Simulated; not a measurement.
# Bi4S2TeO4YCl, r2SCAN: a self-consistent calculation at fixed positions

Program: an electronic-structure code (development build), plane waves with its own PAW datasets. The cell is a stack of two films. It was generated, and needn't be a real material.

## Input

Lengths are in Å, energies in eV and positions fractional. Keys for the starting density, mixing and convergence are left out.

```yaml
crystal:
  lattice:
    - [3.974614, -0.003159, -0.001229]
    - [1.031376, -9.635993, -0.003927]
    - [-0.002466, 0.002987, 7.983695]
  atoms:
    - { symbol: Bi, position: [0.462003, 0.814618, 0.080775] }
    - { symbol: Bi, position: [0.662028, 0.457402, 0.401865] }
    - { symbol: S, position: [0.722049, 0.272491, 0.150192] }
    - { symbol: S, position: [0.371701, 0.00288, 0.320391] }
    - { symbol: Te, position: [0.033966, 0.640123, 0.196152] }
    - { symbol: O, position: [0.134732, 0.603088, 0.885182] }
    - { symbol: O, position: [0.516112, 0.682911, 0.690352] }
    - { symbol: O, position: [0.068711, 0.98682, 0.591] }
    - { symbol: O, position: [0.567022, 0.936051, 0.822819] }
    - { symbol: "Y", position: [0.099154, 0.785604, 0.780113] }
    - { symbol: Cl, position: [0.108616, 0.330107, 0.553961] }
    - { symbol: Bi, position: [0.589743, 0.475481, 0.885798] }
    - { symbol: Bi, position: [0.626596, 0.100209, 0.64895] }
kpoints:
  mp_grid: { grid: [5, 2, 3], shift: [0.5, 0.5, 0.5] }
magnetization:
  spin_polarized: false
scf:
  occupations: { method: fermi_dirac }
  lower_state_search: "off"
hamiltonian:
  pseudopotentials: { kind: paw }
  xc: r2scan
basis:
  ecutwfc: 500
```

## Result

- Free energy: -65664.6400 eV per cell, -5051.1262 eV per atom (its zero depends on the PAW datasets)
- Energy extrapolated to zero smearing: -65664.5698 eV per cell
- Valence electrons: 130
- k-points at the start of the run: 15
- Spin: not polarised

Electrons near each atom are the smooth valence density's integral over a sphere (radii in Å: Bi 1.40, S 1.32, Te 1.40, O 0.95, Y 1.40, Cl 1.28). The spheres may overlap, only waves up to 11 Å⁻¹ are summed, and the values aren't ionic charges.

| Atom | Electrons |
|---|---|
| Bi 1 | 12.91 |
| Bi 2 | 12.77 |
| S 3 | 5.09 |
| S 4 | 5.03 |
| Te 5 | 14.26 |
| O 6 | 5.82 |
| O 7 | 5.66 |
| O 8 | 5.64 |
| O 9 | 5.66 |
| Y 10 | 9.41 |
| Cl 11 | 6.34 |
| Bi 12 | 12.67 |
| Bi 13 | 12.80 |

Long-wave Fourier components of the smooth valence density, as its integral over the cell times exp(-iG·r), in electrons:

| h k l | d, Å | Re | Im |
|---|---|---|---|
| 0 1 0 | 9.635 | -11.8 | 20.5 |
| 0 0 1 | 7.984 | 4.35 | 11.3 |
| 0 1 -1 | 6.150 | -8.97 | 11.4 |
| 0 1 1 | 6.145 | -8.09 | 36.2 |
| 0 2 0 | 4.818 | 10.8 | -1.40 |
| 0 2 -1 | 4.126 | -12.7 | -2.98 |
| 0 2 1 | 4.123 | -10.4 | 8.01 |
| 0 0 2 | 3.992 | -12.6 | -6.22 |
| 1 0 0 | 3.952 | -15.0 | 6.73 |
| 1 1 0 | 3.802 | 10.5 | -1.80 |
| 0 1 -2 | 3.689 | -5.85 | 8.95 |
| 0 1 2 | 3.687 | -2.02 | -35.2 |
| 1 0 -1 | 3.542 | -4.53 | 3.79 |
| 1 0 1 | 3.541 | -6.31 | -13.3 |

This state isn't known to be the ground state.
